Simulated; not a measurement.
# Mn2As2Zn2SiI3, a composed functional: a self-consistent calculation at fixed positions

Program: an electronic-structure code (development build), plane waves with its own PAW datasets. The cell is a stack of two films. It was generated, and needn't be a real material.

## Input

Lengths are in Å, energies in eV and positions fractional. Keys for the starting density, mixing and convergence are left out.

```yaml
crystal:
  lattice:
    - [6.367911, 0.088277, -0.010807]
    - [-0.091927, -6.717479, 0.030488]
    - [-0.013884, -0.037614, 8.075572]
  atoms:
    - { symbol: Mn, position: [0.684537, 0.80471, 0.149685], spin: 4.5 }
    - { symbol: Mn, position: [0.427797, 0.10947, 0.152071], spin: 4.5 }
    - { symbol: As, position: [0.292245, 0.760674, 0.141293] }
    - { symbol: As, position: [0.831321, 0.132701, 0.134079] }
    - { symbol: Zn, position: [0.076422, 0.437169, 0.149877] }
    - { symbol: Si, position: [0.367933, 0.597129, 0.812791] }
    - { symbol: I, position: [0.423059, 0.08628, 0.802358] }
    - { symbol: I, position: [0.920806, 0.606474, 0.822177] }
    - { symbol: I, position: [0.420905, 0.63442, 0.473485] }
    - { symbol: Zn, position: [0.878032, 0.076056, 0.457333] }
kpoints:
  mp_grid: { grid: [3, 3, 3], shift: [0.5, 0.0, 0.0] }
magnetization:
  spin_polarized: true
scf:
  occupations: { method: fermi_dirac }
hamiltonian:
  pseudopotentials: { kind: paw }
  xc: { exchange: rpbe, correlation: lyp }
basis:
  ecutwfc: 420
```

## Result

- Free energy: -47372.4343 eV per cell, -4737.2434 eV per atom (its zero depends on the PAW datasets)
- Energy extrapolated to zero smearing: -47372.3529 eV per cell
- Valence electrons: 139
- k-points at the start of the run: 14
- Spin: collinear
- Total spin moment of the cell: about 7.5 μB

Electrons near each atom are the smooth valence density's integral over a sphere (radii in Å: Mn 1.40, As 1.40, Zn 1.40, Si 1.40, I 1.40). The spheres may overlap, only waves up to 11 Å⁻¹ are summed, and the values aren't ionic charges. The spin moments are the program's own, from other spheres that don't overlap.

| Atom | Electrons | Spin moment, μB |
|---|---|---|
| Mn 1 | 14.09 | 3.60 |
| Mn 2 | 14.05 | 3.72 |
| As 3 | 14.05 | -0.09 |
| As 4 | 14.06 | -0.15 |
| Zn 5 | 11.04 | 0.01 |
| Si 6 | 2.74 | -0.02 |
| I 7 | 15.06 | 0.02 |
| I 8 | 15.07 | 0.01 |
| I 9 | 15.07 | 0.01 |
| Zn 10 | 10.87 | -0.11 |

Long-wave Fourier components of the smooth valence density, as its integral over the cell times exp(-iG·r), in electrons:

| h k l | d, Å | Re | Im |
|---|---|---|---|
| 0 0 1 | 8.075 | 28.1 | -26.9 |
| 0 1 0 | 6.715 | 13.7 | 13.0 |
| 1 0 0 | 6.366 | -12.2 | -1.29 |
| 0 1 1 | 5.187 | 8.67 | -14.2 |
| 0 1 -1 | 5.140 | 6.66 | 10.5 |
| 1 0 -1 | 5.007 | 0.86 | -1.80 |
| 1 0 1 | 4.992 | 5.66 | 2.33 |
| 1 -1 0 | 4.685 | -24.5 | 20.3 |
| 1 1 0 | 4.558 | -12.8 | 3.51 |
| 1 -1 -1 | 4.068 | -58.6 | -19.0 |
| 0 0 2 | 4.038 | -13.1 | -27.5 |
| 1 -1 1 | 4.037 | 16.0 | -14.4 |
| 1 1 1 | 3.976 | -35.2 | -12.1 |
| 1 1 -1 | 3.963 | -31.9 | 19.7 |

This state isn't known to be the ground state.
